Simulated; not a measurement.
# NaTe6RhRb2, r2SCAN: a self-consistent calculation at fixed positions

Program: an electronic-structure code (development build), plane waves with its own PAW datasets. The cell is a known structure type with other elements put in, at an estimated volume. It was generated, and needn't be a real material.

## Input

Lengths are in Å, energies in eV and positions fractional. Keys for the starting density, mixing and convergence are left out.

```yaml
crystal:
  lattice:
    - [0.0, 5.23117238, 5.23117238]
    - [5.23117238, 0.0, 5.23117238]
    - [5.23117238, 5.23117238, 0.0]
  atoms:
    - { symbol: Na, position: [0.5, 0.5, 0.5] }
    - { symbol: Te, position: [0.776, 0.224, 0.224] }
    - { symbol: Te, position: [0.224, 0.776, 0.224] }
    - { symbol: Te, position: [0.224, 0.776, 0.776] }
    - { symbol: Te, position: [0.776, 0.224, 0.776] }
    - { symbol: Te, position: [0.224, 0.224, 0.776] }
    - { symbol: Te, position: [0.776, 0.776, 0.224] }
    - { symbol: Rh, position: [0.0, 0.0, 0.0] }
    - { symbol: Rb, position: [0.25, 0.25, 0.25] }
    - { symbol: Rb, position: [0.75, 0.75, 0.75] }
kpoints:
  mp_grid: { grid: [3, 3, 3], shift: [0.0, 0.0, 0.0] }
magnetization:
  spin_polarized: false
scf:
  occupations: { method: fermi_dirac }
  lower_state_search: "off"
hamiltonian:
  pseudopotentials: { kind: paw }
  xc: r2scan
basis:
  ecutwfc: 500
```

## Result

- Free energy: -56428.8061 eV per cell, -5642.8806 eV per atom (its zero depends on the PAW datasets)
- Energy extrapolated to zero smearing: -56428.6652 eV per cell
- Valence electrons: 140
- k-points at the start of the run: 4
- Spin: not polarised

Electrons near each atom are the smooth valence density's integral over a sphere (radii in Å: Na 1.40, Te 1.40, Rh 1.40, Rb 1.40). The spheres may overlap, only waves up to 11 Å⁻¹ are summed, and the values aren't ionic charges.

| Atom | Electrons |
|---|---|
| Na 1 | 8.45 |
| Te 2 | 14.26 |
| Te 3 | 14.26 |
| Te 4 | 14.26 |
| Te 5 | 14.26 |
| Te 6 | 14.26 |
| Te 7 | 14.26 |
| Rh 8 | 17.69 |
| Rb 9 | 7.48 |
| Rb 10 | 7.48 |

Long-wave Fourier components of the smooth valence density, as its integral over the cell times exp(-iG·r), in electrons:

| h k l | d, Å | Re | Im |
|---|---|---|---|
| 0 0 1 | 6.040 | 20.3 | 0.00 |
| 0 1 0 | 6.040 | 20.3 | 0.00 |
| 1 0 0 | 6.040 | 20.3 | 0.00 |
| 1 1 1 | 6.040 | 20.3 | 0.00 |
| 0 1 1 | 5.231 | 36.5 | 0.00 |
| 1 0 1 | 5.231 | 36.5 | 0.00 |
| 1 1 0 | 5.231 | 36.5 | 0.00 |
| 0 1 -1 | 3.699 | 10.2 | 0.00 |
| 1 0 -1 | 3.699 | 10.2 | 0.00 |
| 1 1 2 | 3.699 | 10.2 | 0.00 |
| 1 -1 0 | 3.699 | 10.2 | 0.00 |
| 1 2 1 | 3.699 | 10.2 | 0.00 |
| 2 1 1 | 3.699 | 10.2 | 0.00 |
| 0 1 2 | 3.155 | 1.69 | 0.00 |

This state isn't known to be the ground state.
